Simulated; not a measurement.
# SbBaF6, r2SCAN with spin-orbit coupling: a self-consistent calculation at fixed positions

Program: an electronic-structure code (development build), plane waves with its own PAW datasets. The cell is a known structure type with other elements put in, then strained and with its atoms displaced. It was generated, and needn't be a real material.

## Input

Lengths are in Å, energies in eV and positions fractional. Keys for the starting density, mixing and convergence are left out.

```yaml
crystal:
  lattice:
    - [4.7951, 0.007088, 0.009155]
    - [-0.657844, 4.742543, -0.000491]
    - [-0.657045, -0.763798, 4.684695]
  atoms:
    - { symbol: Sb, position: [0.026821, 0.992307, 0.016382] }
    - { symbol: Ba, position: [0.496387, 0.493781, 0.505963] }
    - { symbol: F, position: [0.743972, 0.761936, 0.068615] }
    - { symbol: F, position: [0.067499, 0.717336, 0.747499] }
    - { symbol: F, position: [0.757701, 0.089482, 0.719791] }
    - { symbol: F, position: [0.23736, 0.258053, 0.920693] }
    - { symbol: F, position: [0.264679, 0.926754, 0.232243] }
    - { symbol: F, position: [0.907053, 0.261819, 0.250438] }
kpoints:
  mp_grid: { grid: [4, 4, 4], shift: [0.0, 0.0, 0.5] }
magnetization:
  noncollinear: true
  spin_orbit: true
scf:
  occupations: { method: fermi_dirac, width: 0.1172 }
hamiltonian:
  pseudopotentials: { kind: paw_fr }
  xc: r2scan
basis:
  ecutwfc: 500
```

## Result

- Free energy: -17294.4458 eV per cell, -2161.8057 eV per atom (its zero depends on the PAW datasets)
- Energy extrapolated to zero smearing: -17294.3941 eV per cell
- Valence electrons: 67
- k-points at the start of the run: 32
- Spin: spinor wavefunctions, with every site's spin moment under 0.01 μB

Electrons near each atom are the smooth valence density's integral over a sphere (radii in Å: Sb 1.40, Ba 1.40, F 0.96). The spheres may overlap, only waves up to 11 Å⁻¹ are summed, and the values aren't ionic charges.

| Atom | Electrons |
|---|---|
| Sb 1 | 17.74 |
| Ba 2 | 7.37 |
| F 3 | 6.96 |
| F 4 | 6.91 |
| F 5 | 6.82 |
| F 6 | 6.99 |
| F 7 | 7.18 |
| F 8 | 6.89 |

Long-wave Fourier components of the smooth valence density, as its integral over the cell times exp(-iG·r), in electrons:

| h k l | d, Å | Re | Im |
|---|---|---|---|
| 1 0 0 | 4.691 | 16.3 | -1.00 |
| 0 0 1 | 4.686 | 16.0 | -0.56 |
| 0 1 0 | 4.682 | 14.8 | -0.44 |
| 0 1 -1 | 3.615 | 14.8 | 4.21 |
| 1 0 -1 | 3.612 | 15.1 | -3.51 |
| 1 -1 0 | 3.611 | 12.8 | -0.67 |
| 1 0 1 | 3.082 | 11.5 | -2.41 |
| 1 1 0 | 3.080 | 10.4 | -0.81 |
| 0 1 1 | 3.075 | 11.6 | -0.87 |
| 1 -1 1 | 2.864 | 14.0 | -2.08 |
| 1 1 -1 | 2.863 | 14.4 | -1.22 |
| 1 -1 -1 | 2.857 | 15.6 | -1.83 |
| 1 1 1 | 2.358 | -20.5 | -3.47 |
| 2 0 0 | 2.346 | -5.07 | -1.26 |

This state isn't known to be the ground state.
